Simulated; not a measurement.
# Ag3Bi3S6, PBE: a self-consistent calculation at fixed positions

Program: an electronic-structure code (development build), plane waves with its own PAW datasets. The cell is strained, with displaced atoms. It was generated, and needn't be a real material.

## Input

Lengths are in Å, energies in eV and positions fractional. Keys for the starting density, mixing and convergence are left out.

```yaml
crystal:
  lattice:
    - [2.001273, 3.400317, 0.074187]
    - [-1.93708, 3.363255, -0.053911]
    - [0.599889, 0.054822, 19.403771]
  atoms:
    - { symbol: Ag, position: [0.014107, 0.994575, 0.001181] }
    - { symbol: Ag, position: [0.351156, 0.324156, 0.669752] }
    - { symbol: Ag, position: [0.697255, 0.625112, 0.327074] }
    - { symbol: Bi, position: [0.987194, 0.999024, 0.499197] }
    - { symbol: Bi, position: [0.315467, 0.337462, 0.161952] }
    - { symbol: Bi, position: [0.692986, 0.665166, 0.834041] }
    - { symbol: S, position: [0.990694, 0.986345, 0.251283] }
    - { symbol: S, position: [0.980052, 0.005402, 0.744443] }
    - { symbol: S, position: [0.310687, 0.343504, 0.922673] }
    - { symbol: S, position: [0.663549, 0.677718, 0.077045] }
    - { symbol: S, position: [0.357689, 0.29738, 0.407352] }
    - { symbol: S, position: [0.671, 0.675331, 0.592367] }
kpoints:
  mp_grid: { grid: [5, 5, 1], shift: [0.0, 0.5, 0.0] }
magnetization:
  spin_polarized: false
scf:
  occupations: { method: fermi_dirac }
  lower_state_search: "off"
hamiltonian:
  pseudopotentials: { kind: paw }
  xc: pbe
basis:
  ecutwfc: 420
```

## Result

- Free energy: -65376.0601 eV per cell, -5448.0050 eV per atom (its zero depends on the PAW datasets)
- Energy extrapolated to zero smearing: -65376.0589 eV per cell
- Valence electrons: 138
- k-points at the start of the run: 13
- Spin: not polarised

Electrons near each atom are the smooth valence density's integral over a sphere (radii in Å: Ag 1.40, Bi 1.40, S 1.32). The spheres may overlap, only waves up to 11 Å⁻¹ are summed, and the values aren't ionic charges.

| Atom | Electrons |
|---|---|
| Ag 1 | 17.99 |
| Ag 2 | 17.99 |
| Ag 3 | 17.98 |
| Bi 4 | 12.62 |
| Bi 5 | 12.68 |
| Bi 6 | 12.67 |
| S 7 | 5.31 |
| S 8 | 5.30 |
| S 9 | 5.29 |
| S 10 | 5.32 |
| S 11 | 5.25 |
| S 12 | 5.26 |

Long-wave Fourier components of the smooth valence density, as the integral over the cell of the density times exp(-iG·r), in electrons:

| h k l | d, Å | Re | Im |
|---|---|---|---|
| 0 0 1 | 19.374 | 1.71 | -0.20 |
| 0 0 2 | 9.687 | -1.39 | -1.13 |
| 0 0 3 | 6.458 | 17.2 | -0.45 |
| 0 0 4 | 4.843 | 1.62 | -0.94 |
| 0 0 5 | 3.875 | -4.17 | -1.21 |
| 1 0 0 | 3.427 | 3.22 | 2.27 |
| 1 0 1 | 3.409 | 14.4 | -5.74 |
| 1 1 0 | 3.381 | -1.12 | 0.98 |
| 0 1 0 | 3.372 | -1.58 | -1.76 |
| 0 1 -1 | 3.352 | 0.66 | -0.60 |
| 1 0 -1 | 3.342 | 1.06 | -0.61 |
| 1 1 1 | 3.334 | -3.89 | -2.14 |
| 1 1 -1 | 3.328 | 13.9 | -0.65 |
| 0 1 1 | 3.293 | 12.9 | 4.60 |

This state isn't known to be the ground state.
